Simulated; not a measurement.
# Zr2B4, PBE: a self-consistent calculation at fixed positions

Program: an electronic-structure code (development build), plane waves with its own PAW datasets. The cell is disordered. It was generated, and needn't be a real material.

## Input

Lengths are in Å, energies in eV and positions fractional. Keys for the starting density, mixing and convergence are left out.

```yaml
crystal:
  lattice:
    - [4.743247, -0.398103, 0.181587]
    - [0.685241, 2.018085, -2.711228]
    - [0.409971, 3.868119, 0.967339]
  atoms:
    - { symbol: Zr, position: [0.409574, 0.072308, 0.179928] }
    - { symbol: Zr, position: [0.076195, 0.454813, 0.568714] }
    - { symbol: B, position: [0.869287, 0.964068, 0.065332] }
    - { symbol: B, position: [0.792122, 0.04374, 0.483918] }
    - { symbol: B, position: [0.612648, 0.392261, 0.644639] }
    - { symbol: B, position: [0.659678, 0.708541, 0.8802] }
kpoints:
  mp_grid: { grid: [4, 6, 5], shift: [0.0, 0.0, 0.0] }
magnetization:
  spin_polarized: false
scf:
  occupations: { method: tetrahedron }
  lower_state_search: "off"
hamiltonian:
  pseudopotentials: { kind: paw }
  xc: pbe
basis:
  ecutwfc: 420
```

## Result

- Free energy: -8987.2905 eV per cell, -1497.8817 eV per atom (its zero depends on the PAW datasets)
- Valence electrons: 36
- k-points at the start of the run: 62
- Spin: not polarised

Electrons near each atom are the smooth valence density's integral over a sphere (radii in Å: Zr 1.40, B 1.15). The spheres may overlap, only waves up to 11 Å⁻¹ are summed, and the values aren't ionic charges.

| Atom | Electrons |
|---|---|
| Zr 1 | 10.83 |
| Zr 2 | 10.87 |
| B 3 | 3.26 |
| B 4 | 3.64 |
| B 5 | 3.42 |
| B 6 | 3.33 |

Long-wave Fourier components of the smooth valence density, as its integral over the cell times exp(-iG·r), in electrons:

| h k l | d, Å | Re | Im |
|---|---|---|---|
| 1 0 0 | 4.729 | -0.37 | -1.71 |
| 0 0 1 | 3.681 | -3.52 | -1.85 |
| 0 1 0 | 3.146 | 1.04 | -4.10 |
| 0 1 1 | 3.062 | 6.27 | -6.64 |
| 1 0 -1 | 2.931 | -3.70 | -4.01 |
| 1 0 1 | 2.879 | -8.68 | 5.70 |
| 1 1 0 | 2.773 | -8.95 | 1.68 |
| 1 1 1 | 2.694 | 1.24 | 0.77 |
| 1 -1 0 | 2.489 | -3.85 | 0.11 |
| 1 -1 -1 | 2.462 | 7.32 | -5.52 |
| 2 0 0 | 2.364 | 3.41 | 0.08 |
| 0 1 -1 | 2.029 | 5.09 | 5.91 |
| 2 0 -1 | 2.006 | -5.40 | 4.10 |
| 2 1 0 | 2.006 | -0.42 | 4.97 |

This state isn't known to be the ground state.
